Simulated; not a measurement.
# O6Pd2Sr4, a composed functional: a self-consistent calculation at fixed positions

Program: an electronic-structure code (development build), plane waves with its own PAW datasets. The cell is a slab in vacuum. It was generated, and needn't be a real material.

## Input

Lengths are in Å, energies in eV and positions fractional. Keys for the starting density, mixing and convergence are left out.

```yaml
crystal:
  lattice:
    - [3.931216, 0.0, 0.0]
    - [-0.085053, -3.477128, 0.0]
    - [0.0, 0.0, 27.44559105]
  atoms:
    - { symbol: O, position: [0.77229, 0.221809, 0.38376206] }
    - { symbol: O, position: [0.309845, 0.701661, 0.61742223] }
    - { symbol: Pd, position: [0.259497, 0.24766, 0.38386119], spin: 1.0 }
    - { symbol: Pd, position: [0.846711, 0.67058, 0.61674236], spin: 1.0 }
    - { symbol: O, position: [0.230115, 0.215826, 0.30970366] }
    - { symbol: O, position: [0.797373, 0.658378, 0.54416037] }
    - { symbol: O, position: [0.310258, 0.212463, 0.46601574] }
    - { symbol: O, position: [0.876194, 0.693882, 0.68982263] }
    - { symbol: Sr, position: [0.815337, 0.717843, 0.45750377] }
    - { symbol: Sr, position: [0.348152, 0.223947, 0.69029634] }
    - { symbol: Sr, position: [0.783702, 0.765356, 0.32388267] }
    - { symbol: Sr, position: [0.321309, 0.204739, 0.54989145] }
kpoints:
  mp_grid: { grid: [5, 5, 1], shift: [0.0, 0.0, 0.0] }
magnetization:
  spin_polarized: true
scf:
  occupations: { method: fermi_dirac }
hamiltonian:
  pseudopotentials: { kind: paw }
  xc: { exchange: { slater: 0.25, rpbe: 0.75 }, correlation: pbe }
efield:
  axis: 3
  dipole_correction: true
basis:
  ecutwfc: 420
```

## Result

- Free energy: -31311.1874 eV per cell, -2609.2656 eV per atom (its zero depends on the PAW datasets)
- Energy extrapolated to zero smearing: -31311.1595 eV per cell
- Valence electrons: 112
- k-points at the start of the run: 13
- Spin: collinear, with every site's spin moment under 0.01 μB

Electrons near each atom are the smooth valence density's integral over a sphere (radii in Å: O 0.95, Pd 1.40, Sr 1.40). The spheres may overlap, only waves up to 11 Å⁻¹ are summed, and the values aren't ionic charges.

| Atom | Electrons |
|---|---|
| O 1 | 5.77 |
| O 2 | 5.76 |
| Pd 3 | 17.68 |
| Pd 4 | 17.94 |
| O 5 | 5.58 |
| O 6 | 5.67 |
| O 7 | 5.61 |
| O 8 | 5.62 |
| Sr 9 | 8.15 |
| Sr 10 | 8.09 |
| Sr 11 | 8.24 |
| Sr 12 | 8.24 |

Long-wave Fourier components of the smooth valence density, as its integral over the cell times exp(-iG·r), in electrons:

| h k l | d, Å | Re | Im |
|---|---|---|---|
| 0 0 1 | 27.446 | -78.5 | 1.24 |
| 0 0 2 | 13.723 | 10.1 | -0.38 |
| 0 0 3 | 9.149 | 34.3 | -0.73 |
| 0 0 4 | 6.861 | -31.4 | -0.67 |
| 0 0 5 | 5.489 | 7.49 | 3.19 |
| 0 0 6 | 4.574 | 3.96 | -2.65 |
| 1 0 0 | 3.930 | 7.42 | -2.42 |
| 0 0 7 | 3.921 | -0.76 | -1.66 |
| 1 0 1 | 3.890 | -12.3 | 3.00 |
| 1 0 -1 | 3.890 | 3.07 | -0.83 |
| 1 0 2 | 3.778 | 10.0 | -2.45 |
| 1 0 -2 | 3.778 | -12.7 | 4.54 |
| 1 0 3 | 3.611 | -3.60 | 2.30 |
| 1 0 -3 | 3.611 | 15.0 | -4.74 |

This state isn't known to be the ground state.
